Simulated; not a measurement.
# K2H2, PBE: a self-consistent calculation at fixed positions

Program: an electronic-structure code (development build), plane waves with its own PAW datasets. The cell is strained, with displaced atoms. It was generated, and needn't be a real material.

## Input

Lengths are in Å, energies in eV and positions fractional. Keys for the starting density, mixing and convergence are left out.

```yaml
crystal:
  lattice:
    - [-2.849366, 5.697421, 2.844064]
    - [2.839061, -0.003531, 2.84082]
    - [2.82087, 2.827133, 0.014659]
  atoms:
    - { symbol: K, position: [0.002131, 0.998244, 0.991016] }
    - { symbol: K, position: [0.491979, 0.50716, 0.97953] }
    - { symbol: H, position: [0.253796, 0.73912, 0.508961] }
    - { symbol: H, position: [0.737037, 0.201281, 0.540497] }
kpoints:
  mp_grid: { grid: [3, 5, 6], shift: [0.0, 0.5, 0.5] }
magnetization:
  spin_polarized: false
scf:
  occupations: { method: fermi_dirac }
  lower_state_search: "off"
hamiltonian:
  pseudopotentials: { kind: paw }
  xc: pbe
basis:
  ecutwfc: 420
```

## Result

- Free energy: -3108.0852 eV per cell, -777.0213 eV per atom (its zero depends on the PAW datasets)
- Energy extrapolated to zero smearing: -3108.0852 eV per cell
- Valence electrons: 20
- k-points at the start of the run: 45
- Spin: not polarised

Electrons near each atom are the smooth valence density's integral over a sphere (radii in Å: K 1.40, H 0.66). The spheres may overlap, only waves up to 11 Å⁻¹ are summed, and the values aren't ionic charges.

| Atom | Electrons |
|---|---|
| K 1 | 7.83 |
| K 2 | 7.84 |
| H 3 | 0.61 |
| H 4 | 0.60 |

Long-wave Fourier components of the smooth valence density, as its integral over the cell times exp(-iG·r), in electrons:

| h k l | d, Å | Re | Im |
|---|---|---|---|
| 1 0 0 | 6.568 | -0.12 | -0.48 |
| 0 1 0 | 3.420 | 0.22 | 0.36 |
| 0 1 1 | 3.415 | -0.04 | -0.10 |
| 1 0 1 | 3.408 | -0.01 | -0.74 |
| 2 0 0 | 3.284 | 9.07 | 0.30 |
| 1 -1 0 | 3.281 | 9.09 | 0.67 |
| 1 1 1 | 3.276 | 9.02 | 0.91 |
| 0 0 1 | 3.254 | 9.01 | 1.27 |
| 2 0 1 | 2.839 | 11.1 | 1.08 |
| 1 1 0 | 2.834 | 11.2 | 0.36 |
| 1 -1 -1 | 2.832 | 11.2 | -0.55 |
| 2 -1 0 | 2.612 | 0.02 | -0.80 |
| 2 1 1 | 2.608 | 0.23 | -0.61 |
| 1 0 -1 | 2.589 | 0.19 | 0.07 |

This state isn't known to be the ground state.
